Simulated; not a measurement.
# Sr2O6Al2, PBEsol: a self-consistent calculation at fixed positions

Program: an electronic-structure code (development build), plane waves with its own PAW datasets. The cell is a known structure type with other elements put in, at an estimated volume. It was generated, and needn't be a real material.

## Input

Lengths are in Å, energies in eV and positions fractional. Keys for the starting density, mixing and convergence are left out.

```yaml
crystal:
  lattice:
    - [2.6882, 4.656094, 0.0]
    - [-2.6882, 4.656094, 0.0]
    - [0.0, -3.104062, 4.46523]
  atoms:
    - { symbol: Sr, position: [0.0, 0.0, 0.0] }
    - { symbol: Sr, position: [0.5, 0.5, 0.5] }
    - { symbol: O, position: [0.4907, 0.4354, 0.8743] }
    - { symbol: O, position: [0.9482, 0.4907, 0.8743] }
    - { symbol: O, position: [0.4354, 0.9482, 0.8743] }
    - { symbol: O, position: [0.4482, 0.9354, 0.3743] }
    - { symbol: O, position: [0.9354, 0.9907, 0.3743] }
    - { symbol: O, position: [0.9907, 0.4482, 0.3743] }
    - { symbol: Al, position: [0.2222, 0.2222, 0.6666] }
    - { symbol: Al, position: [0.7222, 0.7222, 0.1666] }
kpoints:
  mp_grid: { grid: [4, 4, 4], shift: [0.0, 0.0, 0.0] }
magnetization:
  spin_polarized: false
scf:
  occupations: { method: fermi_dirac }
  lower_state_search: "off"
hamiltonian:
  pseudopotentials: { kind: paw }
  xc: pbesol
basis:
  ecutwfc: 420
```

## Result

- Free energy: -11408.3654 eV per cell, -1140.8365 eV per atom (its zero depends on the PAW datasets)
- Energy extrapolated to zero smearing: -11408.2282 eV per cell
- Valence electrons: 62
- k-points at the start of the run: 13
- Spin: not polarised

Electrons near each atom are the smooth valence density's integral over a sphere (radii in Å: Sr 1.40, O 0.95, Al 1.40). The spheres may overlap, only waves up to 11 Å⁻¹ are summed, and the values aren't ionic charges.

| Atom | Electrons |
|---|---|
| Sr 1 | 8.37 |
| Sr 2 | 8.37 |
| O 3 | 5.70 |
| O 4 | 5.70 |
| O 5 | 5.70 |
| O 6 | 5.70 |
| O 7 | 5.70 |
| O 8 | 5.70 |
| Al 9 | 3.76 |
| Al 10 | 3.76 |

Long-wave Fourier components of the smooth valence density, as its integral over the cell times exp(-iG·r), in electrons:

| h k l | d, Å | Re | Im |
|---|---|---|---|
| 0 1 -1 | 3.823 | 2.30 | 6.71 |
| 1 1 0 | 3.823 | 2.30 | -6.71 |
| 1 0 -1 | 3.823 | 2.30 | 6.71 |
| 0 1 1 | 2.719 | 3.78 | -6.25 |
| 1 1 -2 | 2.719 | 3.78 | 6.25 |
| 1 0 1 | 2.719 | 3.78 | -6.25 |
| 1 2 -1 | 2.688 | 0.13 | 0.00 |
| 1 -1 0 | 2.688 | 0.13 | 0.00 |
| 2 1 -1 | 2.688 | 0.13 | 0.00 |
| 1 2 0 | 2.303 | 3.51 | -3.48 |
| 1 2 -2 | 2.303 | -3.51 | -3.48 |
| 1 -1 1 | 2.303 | 3.51 | -3.48 |
| 1 -1 -1 | 2.303 | -3.51 | -3.48 |
| 2 1 0 | 2.303 | -3.51 | 3.48 |

This state isn't known to be the ground state.
